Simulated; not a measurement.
# S8Mg2Sc4, a composed functional: a self-consistent calculation at fixed positions

Program: an electronic-structure code (development build), plane waves with its own PAW datasets. The cell is a known structure type with other elements put in, at an estimated volume, with no exact symmetry. It was generated, and needn't be a real material.

## Input

Lengths are in Å, energies in eV and positions fractional. Keys for the starting density, mixing and convergence are left out.

```yaml
crystal:
  lattice:
    - [0.0195892, 5.57951959, 5.43024606]
    - [5.65615644, 0.10023225, 5.34960401]
    - [5.71164077, 5.55436087, 0.04474792]
  atoms:
    - { symbol: S, position: [0.387723, 0.377827, 0.385485] }
    - { symbol: S, position: [0.395888, 0.86622, 0.872163] }
    - { symbol: S, position: [0.375046, 0.381295, 0.856054] }
    - { symbol: S, position: [0.869805, 0.397098, 0.870375] }
    - { symbol: S, position: [0.855984, 0.377976, 0.382922] }
    - { symbol: S, position: [0.86916, 0.871644, 0.873192] }
    - { symbol: S, position: [0.389548, 0.854197, 0.380379] }
    - { symbol: S, position: [0.87518, 0.864613, 0.391478] }
    - { symbol: Mg, position: [0.984643, 0.017364, 0.996592] }
    - { symbol: Mg, position: [0.262564, 0.242861, 0.247518] }
    - { symbol: Sc, position: [0.625736, 0.624745, 0.620523] }
    - { symbol: Sc, position: [0.131985, 0.625495, 0.625922] }
    - { symbol: Sc, position: [0.623409, 0.629234, 0.118185] }
    - { symbol: Sc, position: [0.615842, 0.113419, 0.636341] }
kpoints:
  mp_grid: { grid: [3, 3, 3], shift: [0.0, 0.5, 0.0] }
magnetization:
  spin_polarized: false
scf:
  occupations: { method: methfessel_paxton, width: 0.0413 }
  lower_state_search: "off"
hamiltonian:
  pseudopotentials: { kind: paw }
  xc: { exchange: { slater: 0.15, pbe: 0.85 }, correlation: lyp }
basis:
  ecutwfc: 420
```

## Result

- Free energy: -19536.3168 eV per cell, -1395.4512 eV per atom (its zero depends on the PAW datasets)
- Energy extrapolated to zero smearing: -19536.3168 eV per cell
- Valence electrons: 112
- k-points at the start of the run: 14
- Spin: not polarised

Electrons near each atom are the smooth valence density's integral over a sphere (radii in Å: S 1.32, Mg 1.40, Sc 1.40). The spheres may overlap, only waves up to 11 Å⁻¹ are summed, and the values aren't ionic charges.

| Atom | Electrons |
|---|---|
| S 1 | 5.36 |
| S 2 | 5.38 |
| S 3 | 5.37 |
| S 4 | 5.39 |
| S 5 | 5.32 |
| S 6 | 5.36 |
| S 7 | 5.39 |
| S 8 | 5.35 |
| Mg 9 | 8.97 |
| Mg 10 | 8.92 |
| Sc 11 | 9.36 |
| Sc 12 | 9.38 |
| Sc 13 | 9.39 |
| Sc 14 | 9.40 |

Long-wave Fourier components of the smooth valence density, as its integral over the cell times exp(-iG·r), in electrons:

| h k l | d, Å | Re | Im |
|---|---|---|---|
| 1 1 1 | 6.432 | -6.08 | -6.15 |
| 1 0 0 | 6.404 | -7.41 | 6.30 |
| 0 0 1 | 6.359 | -5.08 | 6.56 |
| 0 1 0 | 6.277 | -5.01 | 5.66 |
| 0 1 1 | 5.674 | 0.39 | -1.21 |
| 1 0 1 | 5.515 | 0.66 | 1.50 |
| 1 1 0 | 5.366 | -1.03 | 0.12 |
| 1 1 2 | 3.982 | 15.8 | -1.36 |
| 1 -1 0 | 3.928 | 15.5 | 1.40 |
| 1 0 -1 | 3.912 | 15.5 | 0.96 |
| 2 1 1 | 3.891 | 15.6 | 2.05 |
| 1 2 1 | 3.886 | 15.6 | -1.19 |
| 0 1 -1 | 3.803 | 15.5 | -1.07 |
| 1 2 2 | 3.408 | 18.0 | -16.2 |

This state isn't known to be the ground state.
